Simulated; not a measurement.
# Sb4Te4I4, a composed functional: a self-consistent calculation at fixed positions

Program: an electronic-structure code (development build), plane waves with its own PAW datasets. The cell is a slab in vacuum. It was generated, and needn't be a real material.

## Input

Lengths are in Å, energies in eV and positions fractional. Keys for the starting density, mixing and convergence are left out.

```yaml
crystal:
  lattice:
    - [4.274393, 0.0, 0.0]
    - [-2.068442, 7.330562, 0.0]
    - [0.0, 0.0, 21.145228]
  atoms:
    - { symbol: Sb, position: [0.732272, 0.900492, 0.277847] }
    - { symbol: Sb, position: [0.26831, 0.021419, 0.604739] }
    - { symbol: Sb, position: [0.493757, 0.369637, 0.27479] }
    - { symbol: Sb, position: [0.082649, 0.538959, 0.593822] }
    - { symbol: Te, position: [0.926899, 0.180817, 0.203199] }
    - { symbol: Te, position: [0.42324, 0.317157, 0.519387] }
    - { symbol: Te, position: [0.74498, 0.903989, 0.038301] }
    - { symbol: Te, position: [0.38115, 0.080069, 0.35066] }
    - { symbol: I, position: [0.176952, 0.727119, 0.18108] }
    - { symbol: I, position: [0.724712, 0.863024, 0.499337] }
    - { symbol: I, position: [0.489113, 0.381999, 0.059914] }
    - { symbol: I, position: [0.118075, 0.532113, 0.376549] }
kpoints:
  mp_grid: { grid: [5, 3, 1], shift: [0.0, 0.0, 0.0] }
magnetization:
  spin_polarized: false
scf:
  occupations: { method: fermi_dirac }
  lower_state_search: "off"
hamiltonian:
  pseudopotentials: { kind: paw }
  xc: { exchange: b88, correlation: pbe }
basis:
  ecutwfc: 420
```

## Result

- Free energy: -84161.6414 eV per cell, -7013.4701 eV per atom (its zero depends on the PAW datasets)
- Energy extrapolated to zero smearing: -84161.4517 eV per cell
- Valence electrons: 192
- k-points at the start of the run: 8
- Spin: not polarised

Electrons near each atom are the smooth valence density's integral over a sphere (radii in Å: Sb 1.40, Te 1.40, I 1.40). The spheres may overlap, only waves up to 11 Å⁻¹ are summed, and the values aren't ionic charges.

| Atom | Electrons |
|---|---|
| Sb 1 | 13.05 |
| Sb 2 | 12.84 |
| Sb 3 | 12.99 |
| Sb 4 | 12.84 |
| Te 5 | 14.15 |
| Te 6 | 13.95 |
| Te 7 | 13.76 |
| Te 8 | 14.18 |
| I 9 | 15.01 |
| I 10 | 15.00 |
| I 11 | 14.94 |
| I 12 | 15.05 |

Long-wave Fourier components of the smooth valence density, as its integral over the cell times exp(-iG·r), in electrons:

| h k l | d, Å | Re | Im |
|---|---|---|---|
| 0 0 1 | 21.145 | -40.0 | -74.8 |
| 0 0 2 | 10.573 | 11.1 | -29.2 |
| 0 1 0 | 7.331 | 7.88 | -5.88 |
| 0 0 3 | 7.048 | 7.40 | 27.7 |
| 0 1 1 | 6.926 | -4.17 | -0.62 |
| 0 1 -1 | 6.926 | 5.49 | 6.38 |
| 0 1 2 | 6.024 | -1.44 | 3.39 |
| 0 1 -2 | 6.024 | -6.76 | 5.07 |
| 0 0 4 | 5.286 | 11.8 | -41.3 |
| 0 1 3 | 5.081 | 6.85 | 3.23 |
| 0 1 -3 | 5.081 | -2.70 | -17.0 |
| 0 1 4 | 4.288 | 0.34 | -1.74 |
| 0 1 -4 | 4.288 | 27.7 | -3.74 |
| 0 0 5 | 4.229 | 15.5 | -4.56 |

This state isn't known to be the ground state.
